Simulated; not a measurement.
# Ge4O8, a composed functional: a self-consistent calculation at fixed positions

Program: an electronic-structure code (development build), plane waves with its own PAW datasets. The cell is strained, with displaced atoms. It was generated, and needn't be a real material.

## Input

Lengths are in Å, energies in eV and positions fractional. Keys for the starting density, mixing and convergence are left out.

```yaml
crystal:
  lattice:
    - [4.288632, 0.000522, -0.000789]
    - [0.000522, 4.286531, 0.000843]
    - [-0.000789, 0.000843, 4.285872]
  atoms:
    - { symbol: Ge, position: [0.048694, 0.972081, 0.995346] }
    - { symbol: Ge, position: [0.495891, 0.981105, 0.465074] }
    - { symbol: Ge, position: [0.482273, 0.51868, 0.049235] }
    - { symbol: Ge, position: [0.003517, 0.497912, 0.530558] }
    - { symbol: O, position: [0.348443, 0.378991, 0.364673] }
    - { symbol: O, position: [0.142317, 0.621771, 0.814646] }
    - { symbol: O, position: [0.825069, 0.162184, 0.639258] }
    - { symbol: O, position: [0.609323, 0.820037, 0.153683] }
    - { symbol: O, position: [0.649876, 0.60772, 0.639143] }
    - { symbol: O, position: [0.870239, 0.394243, 0.197135] }
    - { symbol: O, position: [0.124229, 0.815619, 0.355366] }
    - { symbol: O, position: [0.398078, 0.129862, 0.875726] }
kpoints:
  mp_grid: { grid: [4, 4, 4], shift: [0.0, 0.0, 0.0] }
magnetization:
  spin_polarized: false
scf:
  occupations: { method: fermi_dirac }
  lower_state_search: "off"
hamiltonian:
  pseudopotentials: { kind: paw }
  xc:
    exchange: { pbe: { weight: 1.0, kappa: 0.628, mu: 0.1064 } }
    correlation: lyp
basis:
  ecutwfc: 420
```

## Result

- Free energy: -21395.6228 eV per cell, -1782.9686 eV per atom (its zero depends on the PAW datasets)
- Energy extrapolated to zero smearing: -21395.6228 eV per cell
- Valence electrons: 104
- k-points at the start of the run: 36
- Spin: not polarised

Electrons near each atom are the smooth valence density's integral over a sphere (radii in Å: Ge 1.40, O 0.95). The spheres may overlap, only waves up to 11 Å⁻¹ are summed, and the values aren't ionic charges.

| Atom | Electrons |
|---|---|
| Ge 1 | 15.35 |
| Ge 2 | 16.21 |
| Ge 3 | 17.55 |
| Ge 4 | 19.76 |
| O 5 | 6.27 |
| O 6 | 6.43 |
| O 7 | 6.06 |
| O 8 | 6.50 |
| O 9 | 6.12 |
| O 10 | 6.13 |
| O 11 | 6.23 |
| O 12 | 6.02 |

Long-wave Fourier components of the smooth valence density, as the integral over the cell of the density times exp(-iG·r), in electrons:

| h k l | d, Å | Re | Im |
|---|---|---|---|
| 1 0 0 | 4.289 | -1.83 | -4.14 |
| 0 1 0 | 4.287 | -5.42 | 5.72 |
| 0 0 1 | 4.286 | -3.03 | -4.15 |
| 1 1 0 | 3.032 | -0.75 | -1.91 |
| 1 0 -1 | 3.032 | -1.46 | -10.7 |
| 1 -1 0 | 3.031 | -4.83 | -1.85 |
| 0 1 1 | 3.031 | 5.52 | 2.63 |
| 1 0 1 | 3.031 | -3.16 | 1.42 |
| 0 1 -1 | 3.030 | 0.78 | 1.79 |
| 1 -1 -1 | 2.475 | 25.1 | 0.06 |
| 1 1 1 | 2.475 | 21.5 | -2.28 |
| 1 1 -1 | 2.475 | 26.8 | -0.54 |
| 1 -1 1 | 2.474 | 28.3 | -6.99 |
| 2 0 0 | 2.144 | 26.0 | -3.45 |

This state isn't known to be the ground state.
